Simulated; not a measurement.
# Ru2Si2Tm, PBE: a self-consistent calculation at fixed positions

Program: an electronic-structure code (development build), plane waves with its own PAW datasets. The cell is a crystal's, with a point defect. It was generated, and needn't be a real material.

## Input

Lengths are in Å, energies in eV and positions fractional. Keys for the starting density, mixing and convergence are left out.

```yaml
crystal:
  lattice:
    - [-0.059187, 4.395641, -0.025296]
    - [4.434307, -0.059187, 0.092901]
    - [2.081385, 2.197138, -4.619775]
  atoms:
    - { symbol: Ru, position: [0.062107, 0.055349, 0.001525] }
    - { symbol: Si, position: [0.365078, 0.386184, 0.267364] }
    - { symbol: Si, position: [0.627885, 0.611016, 0.747886] }
    - { symbol: Ru, position: [0.732114, 0.200019, 0.512669] }
    - { symbol: Tm, position: [0.262582, 0.76501, 0.4722] }
kpoints:
  mp_grid: { grid: [5, 5, 4], shift: [0.0, 0.0, 0.0] }
magnetization:
  spin_polarized: false
scf:
  occupations: { method: fermi_dirac }
  lower_state_search: "off"
hamiltonian:
  pseudopotentials: { kind: paw }
  xc: pbe
basis:
  ecutwfc: 420
```

## Result

- Free energy: -25937.0601 eV per cell, -5187.4120 eV per atom (its zero depends on the PAW datasets)
- Energy extrapolated to zero smearing: -25936.8258 eV per cell
- Valence electrons: 63
- k-points at the start of the run: 51
- Spin: not polarised

Electrons near each atom are the smooth valence density's integral over a sphere (radii in Å: Ru 1.40, Si 1.40, Tm 1.40). The spheres may overlap, only waves up to 11 Å⁻¹ are summed, and the values aren't ionic charges.

| Atom | Electrons |
|---|---|
| Ru 1 | 14.67 |
| Si 2 | 3.73 |
| Si 3 | 3.59 |
| Ru 4 | 15.19 |
| Tm 5 | 21.41 |

Long-wave Fourier components of the smooth valence density, as the integral over the cell of the density times exp(-iG·r), in electrons:

| h k l | d, Å | Re | Im |
|---|---|---|---|
| 0 0 1 | 4.650 | -19.2 | -2.44 |
| 0 1 0 | 4.069 | 13.6 | 2.64 |
| 1 0 1 | 3.990 | 6.87 | 1.60 |
| 1 0 0 | 3.956 | 5.55 | -10.8 |
| 0 1 1 | 3.933 | 7.44 | -10.5 |
| 1 -1 0 | 3.162 | -13.6 | 1.42 |
| 1 1 1 | 3.079 | -15.8 | -10.3 |
| 1 -1 1 | 2.663 | 31.1 | -0.08 |
| 1 1 0 | 2.594 | 27.8 | -4.62 |
| 0 1 -1 | 2.594 | 1.69 | -8.97 |
| 1 -1 -1 | 2.568 | 30.1 | -3.56 |
| 1 0 2 | 2.546 | 12.5 | -8.89 |
| 1 1 2 | 2.541 | 27.2 | -0.94 |
| 1 0 -1 | 2.520 | 13.4 | 2.86 |

This state isn't known to be the ground state. Spin polarisation was switched off, and a magnetic state may lie much lower.
